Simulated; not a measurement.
# ReO3Sr, PBEsol +U: a self-consistent calculation at fixed positions

Program: an electronic-structure code (development build), plane waves with its own PAW datasets. The cell is a known structure type with other elements put in, at an estimated volume. It was generated, and needn't be a real material.

## Input

Lengths are in Å, energies in eV and positions fractional. Keys for the starting density, mixing and convergence are left out.

```yaml
crystal:
  lattice:
    - [3.96413739, 0.0, 0.0]
    - [0.0, 3.96413739, 0.0]
    - [0.0, 0.0, 3.96413739]
  atoms:
    - { symbol: Re, position: [0.0, 0.0, 0.0], spin: 1.39 }
    - { symbol: O, position: [0.5, 0.0, 0.0] }
    - { symbol: O, position: [0.0, 0.5, 0.0] }
    - { symbol: O, position: [0.0, 0.0, 0.5] }
    - { symbol: Sr, position: [0.5, 0.5, 0.5] }
kpoints:
  mp_grid: { grid: [5, 5, 5], shift: [0.0, 0.0, 0.0] }
magnetization:
  spin_polarized: true
scf:
  occupations: { method: fermi_dirac, width: 0.0235 }
hamiltonian:
  pseudopotentials: { kind: paw }
  xc: pbesol
  hubbard:
    projectors: all-electron-ortho-atomic
    sites: [{ species: Re, l: d, u_eff: 2.13 }]
basis:
  ecutwfc: 420
```

## Result

- Free energy: -15912.4658 eV per cell, -3182.4932 eV per atom (its zero depends on the PAW datasets)
- Valence electrons: 43
- Spin: collinear
- Total spin moment of the cell: about 0.8 μB

Electrons near each atom are the smooth valence density's integral over a sphere (radii in Å: Re 1.40, O 0.95, Sr 1.40). The spheres may overlap, only waves up to 11 Å⁻¹ are summed, and the values aren't ionic charges. The spin moments are the program's own, from other spheres that don't overlap.

| Atom | Electrons | Spin moment, μB |
|---|---|---|
| Re 1 | 14.41 | 0.38 |
| O 2 | 5.76 | 0.06 |
| O 3 | 5.76 | 0.06 |
| O 4 | 5.76 | 0.06 |
| Sr 5 | 8.04 | 0.00 |

Eigenvalues of the Hubbard occupation matrices (spin up; spin down):

- Re 1 5d: 0.35 0.35 0.76 0.76 0.76; 0.34 0.34 0.56 0.56 0.56

Long-wave Fourier components of the smooth valence density, as its integral over the cell times exp(-iG·r), in electrons:

| h k l | d, Å | Re | Im |
|---|---|---|---|
| 0 0 1 | 3.964 | 9.29 | 0.00 |
| 0 1 0 | 3.964 | 9.29 | 0.00 |
| 1 0 0 | 3.964 | 9.29 | 0.00 |
| 0 1 1 | 2.803 | 7.51 | 0.00 |
| 0 1 -1 | 2.803 | 7.51 | 0.00 |
| 1 0 1 | 2.803 | 7.51 | 0.00 |
| 1 0 -1 | 2.803 | 7.51 | 0.00 |
| 1 1 0 | 2.803 | 7.51 | 0.00 |
| 1 -1 0 | 2.803 | 7.51 | 0.00 |
| 1 1 1 | 2.289 | -7.97 | 0.00 |
| 1 1 -1 | 2.289 | -7.97 | 0.00 |
| 1 -1 1 | 2.289 | -7.97 | 0.00 |
| 1 -1 -1 | 2.289 | -7.97 | 0.00 |
| 0 0 2 | 1.982 | 15.5 | 0.00 |

This state isn't known to be the ground state.
